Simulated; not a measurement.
# Eu2Cr4, PBE: a self-consistent calculation at fixed positions

Program: an electronic-structure code (development build), plane waves with its own PAW datasets. The cell is a known structure type with other elements put in, at an estimated volume. It was generated, and needn't be a real material.

## Input

Lengths are in Å, energies in eV and positions fractional. Keys for the starting density, mixing and convergence are left out.

```yaml
crystal:
  lattice:
    - [-2.29647087, 3.65124472, 3.88283456]
    - [4.59294073, 0.0, 0.0]
    - [2.29647087, 3.65124472, -3.88283456]
  atoms:
    - { symbol: Eu, position: [0.78, 0.53, 0.72], spin: 7.0 }
    - { symbol: Eu, position: [0.22, 0.47, 0.28], spin: 7.0 }
    - { symbol: Cr, position: [0.21, 0.166, 0.878], spin: 3.0 }
    - { symbol: Cr, position: [0.622, 0.166, 0.29], spin: 3.0 }
    - { symbol: Cr, position: [0.79, 0.834, 0.122], spin: 3.0 }
    - { symbol: Cr, position: [0.378, 0.834, 0.71], spin: 3.0 }
kpoints:
  mp_grid: { grid: [4, 5, 4], shift: [0.0, 0.0, 0.0] }
magnetization:
  spin_polarized: true
scf:
  occupations: { method: fermi_dirac }
hamiltonian:
  pseudopotentials: { kind: paw }
  xc: pbe
basis:
  ecutwfc: 420
```

## Result

- Free energy: -31040.0663 eV per cell, -5173.3444 eV per atom (its zero depends on the PAW datasets)
- Energy extrapolated to zero smearing: -31039.9160 eV per cell
- Valence electrons: 90
- k-points at the start of the run: 42 (the crystal's symmetry wasn't imposed)
- Spin: collinear
- Total spin moment of the cell: about 0.0 μB

Electrons near each atom are the smooth valence density's integral over a sphere (radii in Å: Eu 1.40, Cr 1.40). The spheres may overlap, only waves up to 11 Å⁻¹ are summed, and the values aren't ionic charges. The spin moments are the program's own, from other spheres that don't overlap.

| Atom | Electrons | Spin moment, μB |
|---|---|---|
| Eu 1 | 14.86 | 6.62 |
| Eu 2 | 14.86 | -6.62 |
| Cr 3 | 13.15 | 3.19 |
| Cr 4 | 13.15 | 3.19 |
| Cr 5 | 13.15 | -3.19 |
| Cr 6 | 13.15 | -3.19 |

Long-wave Fourier components of the smooth valence density, as its integral over the cell times exp(-iG·r), in electrons:

| h k l | d, Å | Re | Im |
|---|---|---|---|
| 1 0 0 | 5.320 | -6.28 | 0.00 |
| 0 0 1 | 5.320 | 6.28 | 0.00 |
| 1 -1 -1 | 3.953 | -1.35 | 0.00 |
| 0 1 0 | 3.953 | -1.35 | 0.00 |
| 1 0 -1 | 3.883 | 0.54 | 0.00 |
| 1 0 1 | 3.651 | 13.3 | 0.00 |
| 1 -1 -2 | 2.747 | 14.9 | 0.00 |
| 2 -1 -1 | 2.747 | -14.9 | 0.00 |
| 1 1 0 | 2.747 | -14.9 | 0.00 |
| 0 1 -1 | 2.747 | 14.9 | 0.00 |
| 0 1 2 | 2.682 | 31.9 | 0.00 |
| 2 -1 0 | 2.682 | 31.9 | 0.00 |
| 1 1 1 | 2.682 | 31.9 | 0.00 |
| 1 -1 1 | 2.682 | 31.9 | 0.00 |

This state isn't known to be the ground state.
